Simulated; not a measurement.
# O2NdRb, a composed functional: a self-consistent calculation at fixed positions

Program: an electronic-structure code (development build), plane waves with its own PAW datasets. The cell is a known structure type with other elements put in, at an estimated volume. It was generated, and needn't be a real material.

## Input

Lengths are in Å, energies in eV and positions fractional. Keys for the starting density, mixing and convergence are left out.

```yaml
crystal:
  lattice:
    - [1.76843822, 3.06301822, 0.0]
    - [-1.76843822, 3.06301822, 0.0]
    - [0.0, -2.04201214, 6.64878464]
  atoms:
    - { symbol: O, position: [0.223, 0.223, 0.669] }
    - { symbol: O, position: [0.777, 0.777, 0.331] }
    - { symbol: Nd, position: [0.5, 0.5, 0.5] }
    - { symbol: Rb, position: [0.0, 0.0, 0.0] }
kpoints:
  mp_grid: { grid: [6, 6, 3], shift: [0.0, 0.0, 0.0] }
magnetization:
  spin_polarized: false
scf:
  occupations: { method: fermi_dirac }
  lower_state_search: "off"
hamiltonian:
  pseudopotentials: { kind: paw }
  xc: { exchange: pbe, correlation: lda }
basis:
  ecutwfc: 420
```

## Result

- Free energy: -11863.5344 eV per cell, -2965.8836 eV per atom (its zero depends on the PAW datasets)
- Energy extrapolated to zero smearing: -11863.3136 eV per cell
- Valence electrons: 35
- k-points at the start of the run: 34
- Spin: not polarised

Electrons near each atom are the smooth valence density's integral over a sphere (radii in Å: O 0.95, Nd 1.40, Rb 1.40). The spheres may overlap, only waves up to 11 Å⁻¹ are summed, and the values aren't ionic charges.

| Atom | Electrons |
|---|---|
| O 1 | 5.70 |
| O 2 | 5.70 |
| Nd 3 | 11.76 |
| Rb 4 | 7.51 |

Long-wave Fourier components of the smooth valence density, as its integral over the cell times exp(-iG·r), in electrons:

| h k l | d, Å | Re | Im |
|---|---|---|---|
| 0 0 1 | 6.649 | -9.98 | 0.00 |
| 0 0 2 | 3.324 | 6.93 | 0.00 |
| 0 1 0 | 3.027 | -0.87 | 0.00 |
| 1 0 0 | 3.027 | -0.87 | 0.00 |
| 1 1 -1 | 3.027 | -0.87 | 0.00 |
| 0 1 -1 | 2.928 | 1.91 | 0.00 |
| 1 0 -1 | 2.928 | 1.91 | 0.00 |
| 1 1 0 | 2.928 | 1.91 | 0.00 |
| 1 0 1 | 2.610 | 15.4 | 0.00 |
| 0 1 1 | 2.610 | 15.4 | 0.00 |
| 1 1 -2 | 2.610 | 15.4 | 0.00 |
| 1 0 -2 | 2.429 | 3.89 | 0.00 |
| 0 1 -2 | 2.429 | 3.89 | 0.00 |
| 1 1 1 | 2.429 | 3.89 | 0.00 |

This state isn't known to be the ground state.
